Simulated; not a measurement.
# S4GaInCd, PBE: a self-consistent calculation at fixed positions

Program: an electronic-structure code (development build), plane waves with its own PAW datasets. The cell matches entry 1538374 of the Crystallography Open Database, at 0.996 times its volume per atom.

## Input

Lengths are in Å, energies in eV and positions fractional. Keys for the starting density, mixing and convergence are left out.

```yaml
crystal:
  lattice:
    - [3.909949, 0.0, 0.0]
    - [-1.954975, 3.386116, 0.0]
    - [0.0, 0.0, 12.708583]
  atoms:
    - { symbol: S, position: [0.0, 0.0, 0.342] }
    - { symbol: S, position: [0.3333, 0.6667, 0.102] }
    - { symbol: Ga, position: [0.3333, 0.6667, 0.286] }
    - { symbol: In, position: [0.3333, 0.6667, 0.804] }
    - { symbol: Cd, position: [0.0, 0.0, 0.537] }
    - { symbol: S, position: [0.6667, 0.3333, 0.923] }
    - { symbol: S, position: [0.3333, 0.6667, 0.611] }
kpoints:
  mp_grid: { grid: [5, 5, 2], shift: [0.0, 0.0, 0.5] }
magnetization:
  spin_polarized: false
scf:
  occupations: { method: methfessel_paxton, width: 0.0355 }
  lower_state_search: "off"
hamiltonian:
  pseudopotentials: { kind: paw }
  xc: pbe
basis:
  ecutwfc: 420
```

## Result

- Free energy: -21244.6696 eV per cell, -3034.9528 eV per atom (its zero depends on the PAW datasets)
- Energy extrapolated to zero smearing: -21244.6691 eV per cell
- Valence electrons: 70
- k-points at the start of the run: 15
- Spin: not polarised

Electrons near each atom are the smooth valence density's integral over a sphere (radii in Å: S 1.32, Ga 1.40, In 1.40, Cd 1.40). The spheres may overlap, only waves up to 11 Å⁻¹ are summed, and the values aren't ionic charges.

| Atom | Electrons |
|---|---|
| S 1 | 5.43 |
| S 2 | 5.02 |
| Ga 3 | 12.11 |
| In 4 | 11.37 |
| Cd 5 | 18.92 |
| S 6 | 5.06 |
| S 7 | 5.51 |

Long-wave Fourier components of the smooth valence density, as the integral over the cell of the density times exp(-iG·r), in electrons:

| h k l | d, Å | Re | Im |
|---|---|---|---|
| 0 0 1 | 12.709 | -15.3 | 2.02 |
| 0 0 2 | 6.354 | 0.08 | 2.81 |
| 0 0 3 | 4.236 | -9.07 | 16.4 |
| 1 -1 0 | 3.386 | 4.02 | 18.2 |
| 0 1 0 | 3.386 | 4.03 | 18.2 |
| 1 0 0 | 3.386 | 4.03 | -18.2 |
| 1 -1 1 | 3.272 | -14.6 | -1.05 |
| 1 -1 -1 | 3.272 | -19.5 | -2.50 |
| 0 1 1 | 3.272 | -14.6 | -1.05 |
| 0 1 -1 | 3.272 | -19.5 | -2.50 |
| 1 0 1 | 3.272 | -19.5 | 2.50 |
| 1 0 -1 | 3.272 | -14.6 | 1.05 |
| 0 0 4 | 3.177 | 7.32 | -28.2 |
| 1 -1 2 | 2.988 | 15.4 | -18.8 |

This state isn't known to be the ground state.
